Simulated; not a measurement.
# SiCs2F6, r2SCAN: a self-consistent calculation at fixed positions

Program: an electronic-structure code (development build), plane waves with its own PAW datasets. The cell is strained, with displaced atoms. It was generated, and needn't be a real material. It carries a charge of +1 e.

## Input

Lengths are in Å, energies in eV and positions fractional. Keys for the starting density, mixing and convergence are left out.

```yaml
crystal:
  lattice:
    - [0.027969, 4.422095, 4.360951]
    - [4.588646, -0.046172, 4.435092]
    - [4.59607, 4.50366, -0.053596]
  atoms:
    - { symbol: Si, position: [0.008871, 0.993294, 0.001333], spin: 0.1111 }
    - { symbol: Cs, position: [0.243706, 0.253799, 0.241033], spin: 0.1111 }
    - { symbol: Cs, position: [0.757766, 0.756225, 0.743767], spin: 0.1111 }
    - { symbol: F, position: [0.79059, 0.200316, 0.223007], spin: 0.1111 }
    - { symbol: F, position: [0.205744, 0.806135, 0.201326], spin: 0.1111 }
    - { symbol: F, position: [0.200929, 0.795825, 0.788668], spin: 0.1111 }
    - { symbol: F, position: [0.781053, 0.221144, 0.790466], spin: 0.1111 }
    - { symbol: F, position: [0.208738, 0.201459, 0.795834], spin: 0.1111 }
    - { symbol: F, position: [0.781433, 0.806114, 0.214871], spin: 0.1111 }
kpoints:
  mp_grid: { grid: [4, 4, 4], shift: [0.5, 0.5, 0.0] }
magnetization:
  spin_polarized: true
scf:
  occupations: { method: fermi_dirac, width: 0.0825 }
hamiltonian:
  pseudopotentials: { kind: paw }
  xc: r2scan
basis:
  ecutwfc: 500
total_charge: 1.0
```

## Result

- Free energy: -16880.5970 eV per cell, -1875.6219 eV per atom (its zero depends on the PAW datasets)
- Energy extrapolated to zero smearing: -16880.5151 eV per cell
- Valence electrons: 63
- k-points at the start of the run: 32
- Spin: collinear
- Total spin moment of the cell: about 1.0 μB

Electrons near each atom are the smooth valence density's integral over a sphere (radii in Å: Si 1.40, Cs 1.40, F 0.96). The spheres may overlap, only waves up to 11 Å⁻¹ are summed, and the values aren't ionic charges. The spin moments are the program's own, from other spheres that don't overlap.

| Atom | Electrons | Spin moment, μB |
|---|---|---|
| Si 1 | 4.66 | -0.01 |
| Cs 2 | 6.65 | 0.02 |
| Cs 3 | 6.65 | 0.01 |
| F 4 | 6.59 | 0.24 |
| F 5 | 6.70 | 0.07 |
| F 6 | 6.65 | 0.11 |
| F 7 | 6.59 | 0.23 |
| F 8 | 6.67 | 0.12 |
| F 9 | 6.65 | 0.14 |

Long-wave Fourier components of the smooth valence density, as the integral over the cell of the density times exp(-iG·r), in electrons:

| h k l | d, Å | Re | Im |
|---|---|---|---|
| 0 0 1 | 5.246 | 11.8 | -0.12 |
| 0 1 0 | 5.235 | 13.7 | -0.20 |
| 1 1 1 | 5.161 | 11.3 | -0.23 |
| 1 0 0 | 5.119 | 12.1 | 0.13 |
| 0 1 1 | 4.578 | 5.29 | -1.31 |
| 1 0 1 | 4.484 | 5.50 | -1.49 |
| 1 1 0 | 4.423 | 5.83 | 0.20 |
| 1 1 2 | 3.216 | -0.98 | -0.04 |
| 0 1 -1 | 3.195 | -0.11 | 1.06 |
| 1 -1 0 | 3.191 | -0.30 | -0.74 |
| 1 2 1 | 3.189 | 0.02 | -0.95 |
| 1 0 -1 | 3.174 | -1.03 | -1.51 |
| 2 1 1 | 3.105 | -1.09 | -0.01 |
| 0 1 2 | 2.756 | -1.50 | 0.07 |

This state isn't known to be the ground state.
